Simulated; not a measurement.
# N4Ca8, revPBE: a self-consistent calculation at fixed positions

Program: an electronic-structure code (development build), plane waves with its own PAW datasets. The cell is strained, with displaced atoms. It was generated, and needn't be a real material.

## Input

Lengths are in Å, energies in eV and positions fractional. Keys for the starting density, mixing and convergence are left out.

```yaml
crystal:
  lattice:
    - [5.359859, 3.064936, 0.032322]
    - [-3.584503, 6.149381, 0.074127]
    - [-1.793465, 1.096923, 6.008044]
  atoms:
    - { symbol: "N", position: [0.001345, 0.977357, 0.007722] }
    - { symbol: "N", position: [0.996968, 0.500769, 0.990519] }
    - { symbol: "N", position: [0.502563, 0.228468, 0.033889] }
    - { symbol: "N", position: [0.488604, 0.776391, 0.006619] }
    - { symbol: Ca, position: [0.089821, 0.289633, 0.789128] }
    - { symbol: Ca, position: [0.129471, 0.776729, 0.777554] }
    - { symbol: Ca, position: [0.639422, 0.04738, 0.809465] }
    - { symbol: Ca, position: [0.632654, 0.554107, 0.784337] }
    - { symbol: Ca, position: [0.393418, 0.426796, 0.207977] }
    - { symbol: Ca, position: [0.389286, 0.923934, 0.214093] }
    - { symbol: Ca, position: [0.876954, 0.201793, 0.189472] }
    - { symbol: Ca, position: [0.880533, 0.720417, 0.200339] }
kpoints:
  mp_grid: { grid: [3, 3, 3], shift: [0.5, 0.0, 0.0] }
magnetization:
  spin_polarized: false
scf:
  occupations: { method: fermi_dirac }
  lower_state_search: "off"
hamiltonian:
  pseudopotentials: { kind: paw }
  xc: revpbe
basis:
  ecutwfc: 420
```

## Result

- Free energy: -16106.8897 eV per cell, -1342.2408 eV per atom (its zero depends on the PAW datasets)
- Energy extrapolated to zero smearing: -16106.8302 eV per cell
- Valence electrons: 100
- k-points at the start of the run: 14
- Spin: not polarised

Electrons near each atom are the smooth valence density's integral over a sphere (radii in Å: N 1.02, Ca 1.40). The spheres may overlap, only waves up to 11 Å⁻¹ are summed, and the values aren't ionic charges.

| Atom | Electrons |
|---|---|
| N 1 | 4.85 |
| N 2 | 4.80 |
| N 3 | 4.78 |
| N 4 | 4.82 |
| Ca 5 | 8.61 |
| Ca 6 | 8.63 |
| Ca 7 | 8.73 |
| Ca 8 | 8.54 |
| Ca 9 | 8.63 |
| Ca 10 | 8.84 |
| Ca 11 | 8.70 |
| Ca 12 | 8.79 |

Long-wave Fourier components of the smooth valence density, as the integral over the cell of the density times exp(-iG·r), in electrons:

| h k l | d, Å | Re | Im |
|---|---|---|---|
| 0 1 0 | 6.784 | 1.79 | 1.59 |
| 1 0 0 | 6.096 | 0.97 | 2.88 |
| 0 0 1 | 5.994 | 37.1 | -0.89 |
| 0 1 1 | 5.371 | 1.64 | -2.87 |
| 1 0 -1 | 4.660 | 1.52 | -1.77 |
| 1 1 0 | 4.628 | 0.63 | 0.33 |
| 1 -1 0 | 4.446 | -3.07 | 1.07 |
| 1 -1 -1 | 4.271 | -0.56 | 3.56 |
| 1 0 1 | 3.970 | -0.38 | 5.99 |
| 0 1 -1 | 3.938 | 3.02 | 1.59 |
| 1 1 1 | 3.826 | 1.54 | 1.05 |
| 1 1 -1 | 3.520 | -3.13 | 1.05 |
| 0 2 1 | 3.431 | 5.29 | 3.33 |
| 0 2 0 | 3.392 | -4.62 | 3.19 |

This state isn't known to be the ground state.
